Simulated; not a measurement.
# Se2H3Br2O6I, a composed functional: a self-consistent calculation at fixed positions

Program: an electronic-structure code (development build), plane waves with its own PAW datasets. The cell is a crystal's, with a point defect. It was generated, and needn't be a real material.

## Input

Lengths are in Å, energies in eV and positions fractional. Keys for the starting density, mixing and convergence are left out.

```yaml
crystal:
  lattice:
    - [4.611723, 3.010911, -0.048291]
    - [4.727816, -3.177743, 0.035933]
    - [2.751702, 0.0474, -7.345287]
  atoms:
    - { symbol: Se, position: [0.810202, 0.86827, 0.728252] }
    - { symbol: Se, position: [0.163946, 0.134625, 0.275645] }
    - { symbol: H, position: [0.019665, 0.995868, 0.983168] }
    - { symbol: H, position: [0.419959, 0.462309, 0.794066] }
    - { symbol: H, position: [0.540792, 0.571848, 0.189801] }
    - { symbol: Br, position: [0.254139, 0.26947, 0.634403] }
    - { symbol: Br, position: [0.699521, 0.714054, 0.402956] }
    - { symbol: O, position: [0.712194, 0.15116, 0.858059] }
    - { symbol: O, position: [0.900682, 0.263078, 0.152124] }
    - { symbol: O, position: [0.249692, 0.916102, 0.144859] }
    - { symbol: O, position: [0.113448, 0.74391, 0.838562] }
    - { symbol: O, position: [0.359085, 0.371071, 0.114541] }
    - { symbol: O, position: [0.646559, 0.624206, 0.858266] }
    - { symbol: I, position: [0.756116, 0.232695, 0.526728] }
kpoints:
  mp_grid: { grid: [4, 4, 3], shift: [0.5, 0.0, 0.0] }
magnetization:
  spin_polarized: false
scf:
  occupations: { method: fermi_dirac, width: 0.0915 }
  lower_state_search: "off"
hamiltonian:
  pseudopotentials: { kind: paw }
  xc: { exchange: { slater: 0.44, rpbe: 0.56 }, correlation: vwn5 }
total_charge: 2
basis:
  ecutwfc: 420
```

## Result

- Free energy: -27371.7797 eV per cell, -1955.1271 eV per atom (its zero depends on the PAW datasets)
- Energy extrapolated to zero smearing: -27371.6632 eV per cell
- Valence electrons: 100
- k-points at the start of the run: 24
- Spin: not polarised

Electrons near each atom are the smooth valence density's integral over a sphere (radii in Å: Se 1.40, H 0.66, Br 1.40, O 0.95, I 1.40). The spheres may overlap, only waves up to 11 Å⁻¹ are summed, and the values aren't ionic charges.

| Atom | Electrons |
|---|---|
| Se 1 | 15.69 |
| Se 2 | 16.12 |
| H 3 | 0.28 |
| H 4 | 0.32 |
| H 5 | 0.30 |
| Br 6 | 5.91 |
| Br 7 | 5.92 |
| O 8 | 5.36 |
| O 9 | 5.45 |
| O 10 | 5.58 |
| O 11 | 5.36 |
| O 12 | 5.27 |
| O 13 | 5.37 |
| I 14 | 15.23 |

Long-wave Fourier components of the smooth valence density, as its integral over the cell times exp(-iG·r), in electrons:

| h k l | d, Å | Re | Im |
|---|---|---|---|
| 0 0 1 | 7.340 | -5.20 | 4.51 |
| 0 1 0 | 5.154 | 16.6 | -15.3 |
| 1 0 0 | 4.946 | 10.5 | 13.4 |
| 0 1 1 | 4.643 | -22.4 | 9.75 |
| 1 0 1 | 4.600 | -28.5 | -16.1 |
| 1 1 1 | 4.518 | -30.7 | 1.20 |
| 1 1 0 | 4.368 | 7.09 | -2.45 |
| 0 1 -1 | 3.892 | 15.3 | 10.5 |
| 1 0 -1 | 3.737 | 24.2 | -10.0 |
| 0 0 2 | 3.670 | -17.6 | -3.74 |
| 1 1 2 | 3.478 | 17.3 | 0.15 |
| 1 0 2 | 3.319 | -17.8 | 8.83 |
| 0 1 2 | 3.292 | -26.8 | -11.5 |
| 1 1 -1 | 3.279 | 29.1 | 0.12 |

This state isn't known to be the ground state.
